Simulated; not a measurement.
# Nb3Tl, HSE06: a self-consistent calculation at fixed positions

Program: an electronic-structure code (development build), plane waves with its own PAW datasets. The cell is a known structure type with other elements put in, then strained and with its atoms displaced. It was generated, and needn't be a real material.

## Input

Lengths are in Å, energies in eV and positions fractional. Keys for the starting density, mixing and convergence are left out.

```yaml
crystal:
  lattice:
    - [4.113194, -0.076747, -0.061152]
    - [-0.076747, 4.284747, 0.01649]
    - [-0.061152, 0.01649, 4.293161]
  atoms:
    - { symbol: Nb, position: [0.934814, 0.483756, 0.535676] }
    - { symbol: Nb, position: [0.410267, 0.001445, 0.435235] }
    - { symbol: Nb, position: [0.501069, 0.475283, 0.045044] }
    - { symbol: Tl, position: [0.903004, 0.005847, 0.007517] }
kpoints:
  mp_grid: { grid: [3, 3, 3], shift: [0, 0, 0] }
magnetization:
  spin_polarized: false
scf:
  occupations: { method: fermi_dirac }
hamiltonian:
  pseudopotentials: { kind: paw }
  xc: hse06
basis:
  ecutwfc: 420
```

## Result

The hybrid ran on the mesh above. Its free energy and density were then corrected to a 5×4×4 mesh, by adding the change that a PBE run showed between the two meshes.

- Free energy: -25108.1474 eV per cell, -6277.0369 eV per atom (its zero depends on the PAW datasets)
- Valence electrons: 52
- k-points at the start of the run: 14
- Spin: not polarised

Electrons near each atom are the smooth valence density's integral over a sphere (radii in Å: Nb 1.40, Tl 1.40). The spheres may overlap, only waves up to 11 Å⁻¹ are summed, and the values aren't ionic charges.

| Atom | Electrons |
|---|---|
| Nb 1 | 11.38 |
| Nb 2 | 11.43 |
| Nb 3 | 11.53 |
| Tl 4 | 11.78 |

Long-wave Fourier components of the smooth valence density, as its integral over the cell times exp(-iG·r), in electrons:

| h k l | d, Å | Re | Im |
|---|---|---|---|
| 0 0 1 | 4.292 | 0.67 | -4.71 |
| 0 1 0 | 4.282 | 0.16 | -2.85 |
| 1 0 0 | 4.110 | -1.00 | 4.09 |
| 0 1 1 | 3.042 | 0.75 | -3.18 |
| 0 1 -1 | 3.021 | 1.11 | 2.12 |
| 1 -1 0 | 3.021 | 0.14 | -2.74 |
| 1 0 -1 | 3.012 | 0.26 | -0.63 |
| 1 0 1 | 2.926 | -3.30 | 9.80 |
| 1 1 0 | 2.913 | 0.91 | -2.06 |
| 1 -1 -1 | 2.501 | 19.4 | 7.70 |
| 1 -1 1 | 2.440 | 17.0 | 5.45 |
| 1 1 -1 | 2.428 | 17.7 | 9.32 |
| 1 1 1 | 2.393 | 17.0 | 7.46 |
| 0 0 2 | 2.146 | 14.4 | -1.37 |

This state isn't known to be the ground state.
